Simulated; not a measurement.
# Li2Br2HgS, a composed functional: a self-consistent calculation at fixed positions

Program: an electronic-structure code (development build), plane waves with its own PAW datasets. The cell is a stack of two films. It was generated, and needn't be a real material.

## Input

Lengths are in Å, energies in eV and positions fractional. Keys for the starting density, mixing and convergence are left out.

```yaml
crystal:
  lattice:
    - [4.189891, -0.059788, 0.015976]
    - [2.043167, 3.345103, -0.049197]
    - [0.040157, -0.165982, 10.362535]
  atoms:
    - { symbol: Li, position: [0.149912, 0.135796, 0.064669] }
    - { symbol: Li, position: [0.493227, 0.461581, 0.366724] }
    - { symbol: Br, position: [0.799682, 0.80576, 0.23196] }
    - { symbol: Br, position: [0.149567, 0.132557, 0.509909] }
    - { symbol: Hg, position: [0.882603, 0.150769, 0.786497] }
    - { symbol: S, position: [0.244922, 0.438874, 0.86824] }
kpoints:
  mp_grid: { grid: [5, 5, 2], shift: [0.5, 0.5, 0.0] }
magnetization:
  spin_polarized: false
scf:
  occupations: { method: gaussian, width: 0.1708 }
  lower_state_search: "off"
hamiltonian:
  pseudopotentials: { kind: paw }
  xc: { exchange: { slater: 0.26, pbe: 0.74 }, correlation: lyp }
basis:
  ecutwfc: 420
```

## Result

- Free energy: -20500.0682 eV per cell, -3416.6780 eV per atom (its zero depends on the PAW datasets)
- Energy extrapolated to zero smearing: -20500.0682 eV per cell
- Valence electrons: 46
- k-points at the start of the run: 26
- Spin: not polarised

Electrons near each atom are the smooth valence density's integral over a sphere (radii in Å: Li 1.40, Br 1.40, Hg 1.40, S 1.32). The spheres may overlap, only waves up to 11 Å⁻¹ are summed, and the values aren't ionic charges.

| Atom | Electrons |
|---|---|
| Li 1 | 2.43 |
| Li 2 | 2.57 |
| Br 3 | 6.10 |
| Br 4 | 6.04 |
| Hg 5 | 18.59 |
| S 6 | 5.37 |

Long-wave Fourier components of the smooth valence density, as its integral over the cell times exp(-iG·r), in electrons:

| h k l | d, Å | Re | Im |
|---|---|---|---|
| 0 0 1 | 10.358 | 2.94 | 13.5 |
| 0 0 2 | 5.179 | -13.9 | 10.8 |
| 1 0 0 | 3.606 | 13.2 | 4.99 |
| 1 1 0 | 3.512 | 10.0 | -2.51 |
| 0 0 3 | 3.453 | -14.0 | -7.49 |
| 1 0 1 | 3.431 | -0.95 | 11.8 |
| 1 0 -1 | 3.381 | 6.50 | -8.15 |
| 0 1 0 | 3.373 | 7.94 | -13.4 |
| 1 1 -1 | 3.338 | -1.77 | -10.5 |
| 1 1 1 | 3.315 | 3.48 | 16.2 |
| 0 1 -1 | 3.238 | -13.4 | -6.83 |
| 0 1 1 | 3.176 | 13.6 | 3.86 |
| 1 0 2 | 2.993 | -8.26 | -12.0 |
| 1 0 -2 | 2.927 | -4.61 | -14.1 |

This state isn't known to be the ground state.
